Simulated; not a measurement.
# Ag2ErIn, a composed functional: a self-consistent calculation at fixed positions

Program: an electronic-structure code (development build), plane waves with its own PAW datasets. The cell matches entry 1509792 of the Crystallography Open Database, at 1.017 times its volume per atom.

## Input

Lengths are in Å, energies in eV and positions fractional. Keys for the starting density, mixing and convergence are left out.

```yaml
crystal:
  lattice:
    - [0.0, 3.46013037, 3.46013037]
    - [3.46013037, 0.0, 3.46013037]
    - [3.46013037, 3.46013037, 0.0]
  atoms:
    - { symbol: Ag, position: [0.25, 0.25, 0.25] }
    - { symbol: Ag, position: [0.75, 0.75, 0.75] }
    - { symbol: Er, position: [0.0, 0.0, 0.0] }
    - { symbol: In, position: [0.5, 0.5, 0.5] }
kpoints:
  mp_grid: { grid: [5, 5, 5], shift: [0.0, 0.0, 0.0] }
magnetization:
  spin_polarized: false
scf:
  occupations: { method: fermi_dirac }
  lower_state_search: "off"
hamiltonian:
  pseudopotentials: { kind: paw }
  xc: { exchange: { rpw86: 0.7, rpbe: 0.3 }, correlation: lyp }
basis:
  ecutwfc: 420
```

## Result

- Free energy: -33002.7255 eV per cell, -8250.6814 eV per atom (its zero depends on the PAW datasets)
- Energy extrapolated to zero smearing: -33002.4234 eV per cell
- Valence electrons: 73
- k-points at the start of the run: 10
- Spin: not polarised

Electrons near each atom are the smooth valence density's integral over a sphere (radii in Å: Ag 1.40, Er 1.40, In 1.40). The spheres may overlap, only waves up to 11 Å⁻¹ are summed, and the values aren't ionic charges.

| Atom | Electrons |
|---|---|
| Ag 1 | 18.18 |
| Ag 2 | 18.18 |
| Er 3 | 20.08 |
| In 4 | 11.55 |

Long-wave Fourier components of the smooth valence density, as its integral over the cell times exp(-iG·r), in electrons:

| h k l | d, Å | Re | Im |
|---|---|---|---|
| 0 0 1 | 3.995 | 7.62 | 0.00 |
| 0 1 0 | 3.995 | 7.62 | 0.00 |
| 1 0 0 | 3.995 | 7.62 | 0.00 |
| 1 1 1 | 3.995 | 7.62 | 0.00 |
| 0 1 1 | 3.460 | -3.44 | 0.00 |
| 1 0 1 | 3.460 | -3.44 | 0.00 |
| 1 1 0 | 3.460 | -3.44 | 0.00 |
| 0 1 -1 | 2.447 | 39.8 | 0.00 |
| 1 0 -1 | 2.447 | 39.8 | 0.00 |
| 1 1 2 | 2.447 | 39.8 | 0.00 |
| 1 2 1 | 2.447 | 39.8 | 0.00 |
| 1 -1 0 | 2.447 | 39.8 | 0.00 |
| 2 1 1 | 2.447 | 39.8 | 0.00 |
| 0 1 2 | 2.087 | 5.78 | 0.00 |

This state isn't known to be the ground state.
